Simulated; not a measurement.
# Mg2Sb2Se4Co2, PBE +U: a self-consistent calculation at fixed positions

Program: an electronic-structure code (development build), plane waves with its own PAW datasets. The cell is a known structure type with other elements put in, at an estimated volume. It was generated, and needn't be a real material.

## Input

Lengths are in Å, energies in eV and positions fractional. Keys for the starting density, mixing and convergence are left out.

```yaml
crystal:
  lattice:
    - [0.0, 3.760548, 0.0]
    - [6.205151, -1.880274, 0.0]
    - [0.208689, 0.0, -9.413269]
  atoms:
    - { symbol: Mg, position: [0.36336, 0.72672, 0.9229] }
    - { symbol: Mg, position: [0.63664, 0.27328, 0.0771] }
    - { symbol: Sb, position: [0.29385, 0.5877, 0.31524] }
    - { symbol: Sb, position: [0.70615, 0.4123, 0.68476] }
    - { symbol: Se, position: [0.07442, 0.14884, 0.74199] }
    - { symbol: Se, position: [0.92558, 0.85116, 0.25801] }
    - { symbol: Se, position: [0.3611, 0.7222, 0.55477] }
    - { symbol: Se, position: [0.6389, 0.2778, 0.44523] }
    - { symbol: Co, position: [0.0, 0.0, 0.5], spin: 3.0 }
    - { symbol: Co, position: [0.0, 0.0, 0.0], spin: 3.0 }
kpoints:
  mp_grid: { grid: [5, 3, 2], shift: [0.0, 0.0, 0.5] }
magnetization:
  spin_polarized: true
scf:
  occupations: { method: fermi_dirac }
hamiltonian:
  pseudopotentials: { kind: paw }
  xc: pbe
  hubbard:
    sites: [{ species: Co, l: d, u_eff: 3.65 }]
    projectors: all-electron-ortho-atomic
basis:
  ecutwfc: 420
```

## Result

- Free energy: -48940.5124 eV per cell, -4894.0512 eV per atom (its zero depends on the PAW datasets)
- Energy extrapolated to zero smearing: -48940.4675 eV per cell
- Valence electrons: 148
- k-points at the start of the run: 15
- Spin: collinear
- Total spin moment of the cell: about 3.4 μB

Electrons near each atom are the smooth valence density's integral over a sphere (radii in Å: Mg 1.40, Sb 1.40, Se 1.40, Co 1.39). The spheres may overlap, only waves up to 11 Å⁻¹ are summed, and the values aren't ionic charges. The spin moments are the program's own, from other spheres that don't overlap.

| Atom | Electrons | Spin moment, μB |
|---|---|---|
| Mg 1 | 8.83 | -0.01 |
| Mg 2 | 8.83 | -0.01 |
| Sb 3 | 13.27 | 0.01 |
| Sb 4 | 13.27 | 0.01 |
| Se 5 | 15.21 | -0.02 |
| Se 6 | 15.21 | -0.02 |
| Se 7 | 15.22 | -0.01 |
| Se 8 | 15.22 | -0.01 |
| Co 9 | 16.54 | 1.71 |
| Co 10 | 16.36 | 1.74 |

Long-wave Fourier components of the smooth valence density, as its integral over the cell times exp(-iG·r), in electrons:

| h k l | d, Å | Re | Im |
|---|---|---|---|
| 0 0 1 | 9.413 | -24.7 | 0.00 |
| 0 1 0 | 6.204 | 19.0 | 0.00 |
| 0 1 1 | 5.234 | 26.6 | 0.00 |
| 0 1 -1 | 5.128 | -6.98 | 0.00 |
| 0 0 2 | 4.707 | 17.4 | 0.00 |
| 0 1 2 | 3.790 | 13.8 | 0.00 |
| 0 1 -2 | 3.710 | 27.7 | 0.00 |
| 1 0 0 | 3.599 | 18.0 | 0.00 |
| 1 -1 0 | 3.599 | 18.0 | 0.00 |
| 1 0 1 | 3.369 | 11.1 | 0.00 |
| 1 -1 -1 | 3.369 | 11.1 | 0.00 |
| 1 0 -1 | 3.354 | 1.91 | 0.00 |
| 1 -1 1 | 3.354 | 1.91 | 0.00 |
| 0 0 3 | 3.138 | 10.8 | 0.00 |

This state isn't known to be the ground state.
